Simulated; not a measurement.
# O10La3Re2Ni, r2SCAN: a self-consistent calculation at fixed positions

Program: an electronic-structure code (development build), plane waves with its own PAW datasets. The cell is a crystal's, with a point defect. It was generated, and needn't be a real material.

## Input

Lengths are in Å, energies in eV and positions fractional. Keys for the starting density, mixing and convergence are left out.

```yaml
crystal:
  lattice:
    - [4.188146, 4.110036, -0.035739]
    - [4.181188, -4.103047, 0.066596]
    - [3.212433, 0.086293, -6.73429]
  atoms:
    - { symbol: O, position: [0.660138, 0.662742, 0.554779] }
    - { symbol: O, position: [0.340067, 0.311234, 0.471902] }
    - { symbol: O, position: [0.900878, 0.920754, 0.725211] }
    - { symbol: O, position: [0.123791, 0.093214, 0.26465] }
    - { symbol: La, position: [0.251828, 0.748785, 0.495226] }
    - { symbol: La, position: [0.71785, 0.247307, 0.505271] }
    - { symbol: O, position: [0.412139, 0.878325, 0.792691] }
    - { symbol: O, position: [0.126135, 0.592679, 0.234167] }
    - { symbol: O, position: [0.595129, 0.136483, 0.209046] }
    - { symbol: O, position: [0.878672, 0.412809, 0.765752] }
    - { symbol: La, position: [0.034913, 0.975087, 0.00011] }
    - { symbol: Re, position: [0.644882, 0.656997, 0.847728] }
    - { symbol: Re, position: [0.324733, 0.378304, 0.172991] }
    - { symbol: O, position: [0.622278, 0.629678, 0.101619] }
    - { symbol: O, position: [0.370862, 0.332708, 0.919073] }
    - { symbol: Ni, position: [0.545065, 0.94806, 0.980965] }
kpoints:
  mp_grid: { grid: [3, 3, 3], shift: [0.0, 0.0, 0.5] }
magnetization:
  spin_polarized: false
scf:
  occupations: { method: fermi_dirac }
  lower_state_search: "off"
hamiltonian:
  pseudopotentials: { kind: paw }
  xc: r2scan
total_charge: -1
basis:
  ecutwfc: 500
```

## Result

- Free energy: -52084.8594 eV per cell, -3255.3037 eV per atom (its zero depends on the PAW datasets)
- Energy extrapolated to zero smearing: -52084.8139 eV per cell
- Valence electrons: 142
- k-points at the start of the run: 14
- Spin: not polarised

Electrons near each atom are the smooth valence density's integral over a sphere (radii in Å: O 0.95, La 1.40, Re 1.40, Ni 1.38). The spheres may overlap, only waves up to 11 Å⁻¹ are summed, and the values aren't ionic charges.

| Atom | Electrons |
|---|---|
| O 1 | 5.66 |
| O 2 | 5.67 |
| O 3 | 5.75 |
| O 4 | 5.80 |
| La 5 | 8.05 |
| La 6 | 8.11 |
| O 7 | 5.80 |
| O 8 | 5.86 |
| O 9 | 5.62 |
| O 10 | 5.62 |
| La 11 | 8.14 |
| Re 12 | 14.61 |
| Re 13 | 14.66 |
| O 14 | 5.87 |
| O 15 | 5.70 |
| Ni 16 | 18.22 |

Long-wave Fourier components of the smooth valence density, as its integral over the cell times exp(-iG·r), in electrons:

| h k l | d, Å | Re | Im |
|---|---|---|---|
| 0 0 1 | 6.745 | 22.8 | 1.52 |
| 0 1 0 | 5.590 | 4.00 | 6.25 |
| 1 0 0 | 5.539 | -29.6 | 0.93 |
| 1 0 1 | 5.204 | -41.9 | 0.72 |
| 0 1 1 | 5.120 | -6.63 | 12.2 |
| 1 1 1 | 4.140 | 2.51 | -5.99 |
| 1 -1 0 | 4.106 | 12.0 | 7.38 |
| 0 1 -1 | 3.784 | 30.2 | 2.70 |
| 1 1 0 | 3.784 | -12.1 | -0.68 |
| 1 0 -1 | 3.721 | 4.88 | 5.18 |
| 1 -1 1 | 3.546 | 6.17 | 7.70 |
| 1 -1 -1 | 3.469 | 5.94 | 10.5 |
| 1 0 2 | 3.425 | -20.7 | -0.70 |
| 0 0 2 | 3.372 | 5.47 | 2.08 |

This state isn't known to be the ground state.
